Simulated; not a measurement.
# ZnTe, PBE: a self-consistent calculation at fixed positions

Program: an electronic-structure code (development build), plane waves with its own PAW datasets. The cell is a crystal's, with a point defect. It was generated, and needn't be a real material.

## Input

Lengths are in Å, energies in eV and positions fractional. Keys for the starting density, mixing and convergence are left out.

```yaml
crystal:
  lattice:
    - [-0.002245, 3.073328, 3.069714]
    - [3.098645, 0.022998, 3.044472]
    - [3.130832, 3.080272, -0.009189]
  atoms:
    - { symbol: Zn, position: [0.997789, 0.999505, 0.99307] }
    - { symbol: Te, position: [0.252868, 0.237272, 0.261308] }
kpoints:
  mp_grid: { grid: [5, 5, 5], shift: [0.5, 0.0, 0.0] }
magnetization:
  spin_polarized: false
scf:
  occupations: { method: fermi_dirac }
  lower_state_search: "off"
hamiltonian:
  pseudopotentials: { kind: paw }
  xc: pbe
basis:
  ecutwfc: 420
```

## Result

- Free energy: -10299.9123 eV per cell, -5149.9561 eV per atom (its zero depends on the PAW datasets)
- Energy extrapolated to zero smearing: -10299.9123 eV per cell
- Valence electrons: 28
- k-points at the start of the run: 63
- Spin: not polarised

Electrons near each atom are the smooth valence density's integral over a sphere (radii in Å: Zn 1.40, Te 1.40). The spheres may overlap, only waves up to 11 Å⁻¹ are summed, and the values aren't ionic charges.

| Atom | Electrons |
|---|---|
| Zn 1 | 11.23 |
| Te 2 | 14.18 |

Long-wave Fourier components of the smooth valence density, as its integral over the cell times exp(-iG·r), in electrons:

| h k l | d, Å | Re | Im |
|---|---|---|---|
| 0 0 1 | 3.575 | 8.39 | -10.4 |
| 1 0 0 | 3.565 | 8.96 | -10.6 |
| 1 1 1 | 3.562 | 9.23 | 11.3 |
| 0 1 0 | 3.526 | 9.96 | -10.6 |
| 0 1 1 | 3.116 | -1.14 | 0.32 |
| 1 0 1 | 3.065 | -1.04 | 1.34 |
| 1 1 0 | 3.062 | -1.05 | -0.45 |
| 1 0 -1 | 2.196 | 13.6 | 0.15 |
| 1 1 2 | 2.196 | 13.5 | 0.18 |
| 1 -1 0 | 2.175 | 13.4 | -0.57 |
| 2 1 1 | 2.172 | 13.4 | 0.33 |
| 1 2 1 | 2.172 | 13.4 | 0.91 |
| 0 1 -1 | 2.160 | 13.3 | 0.71 |
| 0 1 2 | 1.883 | 6.34 | 6.00 |

This state isn't known to be the ground state.
